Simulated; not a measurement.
# Pt2F8, a composed functional: a self-consistent calculation at fixed positions

Program: an electronic-structure code (development build), plane waves with its own PAW datasets. The cell is a slab in vacuum. It was generated, and needn't be a real material.

## Input

Lengths are in Å, energies in eV and positions fractional. Keys for the starting density, mixing and convergence are left out.

```yaml
crystal:
  lattice:
    - [5.621847, 0.0, 0.0]
    - [-1.436734, -5.352696, 0.0]
    - [0.0, 0.0, 12.415029]
  atoms:
    - { symbol: Pt, position: [0.778946, 0.239755, 0.177078] }
    - { symbol: Pt, position: [0.396715, 0.633435, 0.107624] }
    - { symbol: F, position: [0.011522, 0.10389, 0.294672] }
    - { symbol: F, position: [0.590747, 0.367999, 0.082346] }
    - { symbol: F, position: [0.071176, 0.350982, 0.081759] }
    - { symbol: F, position: [0.692415, 0.88381, 0.085113] }
    - { symbol: F, position: [0.229917, 0.861218, 0.112512] }
    - { symbol: F, position: [0.385061, 0.589572, 0.23863] }
    - { symbol: F, position: [0.884258, 0.542408, 0.252986] }
    - { symbol: F, position: [0.504517, 0.12959, 0.282346] }
kpoints:
  mp_grid: { grid: [4, 4, 1], shift: [0.0, 0.5, 0.0] }
magnetization:
  spin_polarized: false
scf:
  occupations: { method: fermi_dirac }
  lower_state_search: "off"
hamiltonian:
  pseudopotentials: { kind: paw }
  xc: { exchange: r2scan, correlation: pbesol }
basis:
  ecutwfc: 500
```

## Result

- Free energy: -31577.5528 eV per cell, -3157.7553 eV per atom (its zero depends on the PAW datasets)
- Energy extrapolated to zero smearing: -31577.5498 eV per cell
- Valence electrons: 92
- k-points at the start of the run: 8
- Spin: not polarised

Electrons near each atom are the smooth valence density's integral over a sphere (radii in Å: Pt 1.40, F 0.96). The spheres may overlap, only waves up to 11 Å⁻¹ are summed, and the values aren't ionic charges.

| Atom | Electrons |
|---|---|
| Pt 1 | 17.25 |
| Pt 2 | 18.24 |
| F 3 | 6.57 |
| F 4 | 6.84 |
| F 5 | 6.74 |
| F 6 | 6.75 |
| F 7 | 6.82 |
| F 8 | 6.94 |
| F 9 | 6.69 |
| F 10 | 6.64 |

Long-wave Fourier components of the smooth valence density, as the integral over the cell of the density times exp(-iG·r), in electrons:

| h k l | d, Å | Re | Im |
|---|---|---|---|
| 0 0 1 | 12.415 | 41.0 | -68.5 |
| 0 0 2 | 6.207 | -20.1 | -45.4 |
| 1 0 0 | 5.430 | -9.97 | 5.71 |
| 0 1 0 | 5.353 | -10.0 | -8.17 |
| 1 0 1 | 4.975 | -3.31 | 5.40 |
| 1 0 -1 | 4.975 | -15.8 | -5.21 |
| 0 1 1 | 4.915 | -18.3 | 9.22 |
| 0 1 -1 | 4.915 | -0.47 | -3.31 |
| 1 -1 0 | 4.429 | -15.0 | 17.6 |
| 1 -1 1 | 4.171 | 4.17 | 26.8 |
| 1 -1 -1 | 4.171 | -17.2 | 0.10 |
| 0 0 3 | 4.138 | -14.6 | -11.6 |
| 1 0 2 | 4.087 | -2.54 | 3.57 |
| 1 0 -2 | 4.087 | -5.39 | -18.1 |

This state isn't known to be the ground state.
